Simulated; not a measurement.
# Ge4Yb8, PBE: a self-consistent calculation at fixed positions

Program: an electronic-structure code (development build), plane waves with its own PAW datasets. The cell matches entry 1531858 of the Crystallography Open Database, at 1.045 times its volume per atom.

## Input

Lengths are in Å, energies in eV and positions fractional. Keys for the starting density, mixing and convergence are left out.

```yaml
crystal:
  lattice:
    - [7.678244, 0.0, 0.0]
    - [0.0, 4.892889, 0.0]
    - [0.0, 0.0, 9.154634]
  atoms:
    - { symbol: Ge, position: [0.2527, 0.25, 0.394] }
    - { symbol: Ge, position: [0.2473, 0.75, 0.894] }
    - { symbol: Ge, position: [0.7527, 0.25, 0.106] }
    - { symbol: Ge, position: [0.7473, 0.75, 0.606] }
    - { symbol: Yb, position: [0.02094, 0.25, 0.68091] }
    - { symbol: Yb, position: [0.47906, 0.75, 0.18091] }
    - { symbol: Yb, position: [0.52094, 0.25, 0.81909] }
    - { symbol: Yb, position: [0.97906, 0.75, 0.31909] }
    - { symbol: Yb, position: [0.15515, 0.25, 0.07414] }
    - { symbol: Yb, position: [0.34485, 0.75, 0.57414] }
    - { symbol: Yb, position: [0.65515, 0.25, 0.42586] }
    - { symbol: Yb, position: [0.84485, 0.75, 0.92586] }
kpoints:
  mp_grid: { grid: [3, 4, 2], shift: [0.0, 0.0, 0.0] }
magnetization:
  spin_polarized: false
scf:
  occupations: { method: fermi_dirac }
  lower_state_search: "off"
hamiltonian:
  pseudopotentials: { kind: paw }
  xc: pbe
basis:
  ecutwfc: 420
```

## Result

- Free energy: -127547.1902 eV per cell, -10628.9325 eV per atom (its zero depends on the PAW datasets)
- Energy extrapolated to zero smearing: -127546.8708 eV per cell
- Valence electrons: 248
- k-points at the start of the run: 12
- Spin: not polarised

Electrons near each atom are the smooth valence density's integral over a sphere (radii in Å: Ge 1.40, Yb 1.40). The spheres may overlap, only waves up to 11 Å⁻¹ are summed, and the values aren't ionic charges.

| Atom | Electrons |
|---|---|
| Ge 1 | 12.87 |
| Ge 2 | 12.87 |
| Ge 3 | 12.87 |
| Ge 4 | 12.87 |
| Yb 5 | 21.97 |
| Yb 6 | 21.97 |
| Yb 7 | 21.97 |
| Yb 8 | 21.97 |
| Yb 9 | 22.04 |
| Yb 10 | 22.04 |
| Yb 11 | 22.04 |
| Yb 12 | 22.04 |

Long-wave Fourier components of the smooth valence density, as its integral over the cell times exp(-iG·r), in electrons:

| h k l | d, Å | Re | Im |
|---|---|---|---|
| 1 0 1 | 5.883 | 7.91 | 0.00 |
| 1 0 -1 | 5.883 | 7.91 | 0.00 |
| 0 0 2 | 4.577 | 7.32 | 0.00 |
| 0 1 1 | 4.315 | 7.01 | 0.00 |
| 0 1 -1 | 4.315 | -7.01 | 0.00 |
| 1 0 2 | 3.932 | -13.9 | 0.00 |
| 1 0 -2 | 3.932 | 13.9 | 0.00 |
| 2 0 0 | 3.839 | 0.07 | 0.00 |
| 1 1 1 | 3.762 | -15.9 | 0.00 |
| 1 1 -1 | 3.762 | -15.9 | 0.00 |
| 1 -1 1 | 3.762 | 15.9 | 0.00 |
| 1 -1 -1 | 3.762 | 15.9 | 0.00 |
| 2 0 1 | 3.540 | -12.2 | 0.00 |
| 2 0 -1 | 3.540 | 12.2 | 0.00 |

This state isn't known to be the ground state.
